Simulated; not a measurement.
# Ag4Sc, PBE +U with spin-orbit coupling: a self-consistent calculation at fixed positions

Program: an electronic-structure code (development build), plane waves with its own PAW datasets. The cell matches entry 2105374 of the Crystallography Open Database, at 1.036 times its volume per atom.

## Input

Lengths are in Å, energies in eV and positions fractional. Keys for the starting density, mixing and convergence are left out.

```yaml
crystal:
  lattice:
    - [0.0, 0.0, 4.117478]
    - [3.326488, -3.326488, 2.058739]
    - [3.326488, 3.326488, -2.058739]
  atoms:
    - { symbol: Ag, position: [0.4, 0.8, 0.6] }
    - { symbol: Ag, position: [0.2, 0.4, 0.8] }
    - { symbol: Ag, position: [0.6, 0.2, 0.4] }
    - { symbol: Ag, position: [0.8, 0.6, 0.2] }
    - { symbol: Sc, position: [0.0, 0.0, 0.0] }
kpoints:
  mp_grid: { grid: [5, 4, 4], shift: [0.5, 0.0, 0.0] }
magnetization:
  noncollinear: true
  spin_orbit: true
scf:
  occupations: { method: fermi_dirac }
hamiltonian:
  pseudopotentials: { kind: paw_fr }
  xc: pbe
  hubbard:
    projectors: all-electron-ortho-atomic
    sites: [{ species: Ag, l: d, u_eff: 4.02 }]
basis:
  ecutwfc: 420
```

## Result

- Free energy: -32507.2558 eV per cell, -6501.4512 eV per atom (its zero depends on the PAW datasets)
- Energy extrapolated to zero smearing: -32507.2195 eV per cell
- Valence electrons: 87
- k-points at the start of the run: 42
- Spin: spinor wavefunctions, with every site's spin moment under 0.01 μB

Electrons near each atom are the smooth valence density's integral over a sphere (radii in Å: Ag 1.40, Sc 1.40). The spheres may overlap, only waves up to 11 Å⁻¹ are summed, and the values aren't ionic charges.

| Atom | Electrons |
|---|---|
| Ag 1 | 18.14 |
| Ag 2 | 18.14 |
| Ag 3 | 18.14 |
| Ag 4 | 18.14 |
| Sc 5 | 9.46 |

Eigenvalues of the Hubbard occupation matrices (spin and orbital together):

- Ag 1 4d: 0.98 0.98 0.98 0.98 0.99 0.99 0.99 0.99 0.99 0.99
- Ag 2 4d: 0.98 0.98 0.98 0.98 0.99 0.99 0.99 0.99 0.99 0.99
- Ag 3 4d: 0.98 0.98 0.98 0.98 0.99 0.99 0.99 0.99 0.99 0.99
- Ag 4 4d: 0.98 0.98 0.98 0.98 0.99 0.99 0.99 0.99 0.99 0.99

Long-wave Fourier components of the smooth valence density, as its integral over the cell times exp(-iG·r), in electrons:

| h k l | d, Å | Re | Im |
|---|---|---|---|
| 0 0 1 | 4.704 | -7.51 | 0.00 |
| 0 1 0 | 4.704 | -7.51 | 0.00 |
| 1 0 0 | 3.501 | -6.97 | 0.00 |
| 1 0 -1 | 3.501 | -6.97 | 0.00 |
| 1 1 0 | 3.501 | -6.97 | 0.00 |
| 1 1 -1 | 3.501 | -6.96 | 0.00 |
| 0 1 1 | 3.326 | -6.80 | 0.00 |
| 0 1 -1 | 3.326 | -6.80 | 0.00 |
| 1 0 1 | 2.412 | 46.8 | 0.00 |
| 1 0 -2 | 2.412 | -5.30 | 0.00 |
| 1 1 1 | 2.412 | -5.30 | 0.00 |
| 1 1 -2 | 2.412 | 46.8 | 0.00 |
| 1 2 0 | 2.412 | 46.8 | 0.00 |
| 1 2 -1 | 2.412 | -5.30 | 0.00 |

This state isn't known to be the ground state.
